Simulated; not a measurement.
# Zr4As8, a composed functional: a self-consistent calculation at fixed positions

Program: an electronic-structure code (development build), plane waves with its own PAW datasets. The cell is a known structure type with other elements put in, at an estimated volume. It was generated, and needn't be a real material.

## Input

Lengths are in Å, energies in eV and positions fractional. Keys for the starting density, mixing and convergence are left out.

```yaml
crystal:
  lattice:
    - [6.806739, 0.0, 0.0]
    - [0.0, 3.680034, 0.0]
    - [0.0, 0.0, 9.1632]
  atoms:
    - { symbol: Zr, position: [0.28038, 0.25, 0.16277] }
    - { symbol: Zr, position: [0.21962, 0.75, 0.66277] }
    - { symbol: Zr, position: [0.78038, 0.25, 0.33723] }
    - { symbol: Zr, position: [0.71962, 0.75, 0.83723] }
    - { symbol: As, position: [0.9049, 0.25, 0.6446] }
    - { symbol: As, position: [0.5951, 0.75, 0.1446] }
    - { symbol: As, position: [0.4049, 0.25, 0.8554] }
    - { symbol: As, position: [0.0951, 0.75, 0.3554] }
    - { symbol: As, position: [0.8908, 0.25, 0.0396] }
    - { symbol: As, position: [0.6092, 0.75, 0.5396] }
    - { symbol: As, position: [0.3908, 0.25, 0.4604] }
    - { symbol: As, position: [0.1092, 0.75, 0.9604] }
kpoints:
  mp_grid: { grid: [3, 5, 2], shift: [0.0, 0.0, 0.0] }
magnetization:
  spin_polarized: false
scf:
  occupations: { method: fermi_dirac }
  lower_state_search: "off"
hamiltonian:
  pseudopotentials: { kind: paw }
  xc: { exchange: r2scan, correlation: pbe }
basis:
  ecutwfc: 500
```

## Result

- Free energy: -55702.3716 eV per cell, -4641.8643 eV per atom (its zero depends on the PAW datasets)
- Energy extrapolated to zero smearing: -55702.3501 eV per cell
- Valence electrons: 168
- k-points at the start of the run: 12
- Spin: not polarised

Electrons near each atom are the smooth valence density's integral over a sphere (radii in Å: Zr 1.40, As 1.40). The spheres may overlap, only waves up to 11 Å⁻¹ are summed, and the values aren't ionic charges.

| Atom | Electrons |
|---|---|
| Zr 1 | 9.93 |
| Zr 2 | 9.93 |
| Zr 3 | 9.93 |
| Zr 4 | 9.93 |
| As 5 | 14.25 |
| As 6 | 14.25 |
| As 7 | 14.25 |
| As 8 | 14.25 |
| As 9 | 14.33 |
| As 10 | 14.33 |
| As 11 | 14.33 |
| As 12 | 14.33 |

Long-wave Fourier components of the smooth valence density, as its integral over the cell times exp(-iG·r), in electrons:

| h k l | d, Å | Re | Im |
|---|---|---|---|
| 1 0 1 | 5.464 | 8.68 | 0.00 |
| 1 0 -1 | 5.464 | 8.68 | 0.00 |
| 0 0 2 | 4.582 | 15.7 | 0.00 |
| 1 0 2 | 3.801 | 13.1 | 0.00 |
| 1 0 -2 | 3.801 | -13.1 | 0.00 |
| 0 1 1 | 3.415 | 0.83 | 0.00 |
| 0 1 -1 | 3.415 | -0.83 | 0.00 |
| 2 0 0 | 3.403 | -0.31 | 0.00 |
| 2 0 1 | 3.190 | -12.8 | 0.00 |
| 2 0 -1 | 3.190 | 12.8 | 0.00 |
| 1 1 1 | 3.052 | -1.27 | 0.00 |
| 1 1 -1 | 3.052 | -1.27 | 0.00 |
| 1 -1 1 | 3.052 | 1.27 | 0.00 |
| 1 -1 -1 | 3.052 | 1.27 | 0.00 |

This state isn't known to be the ground state.
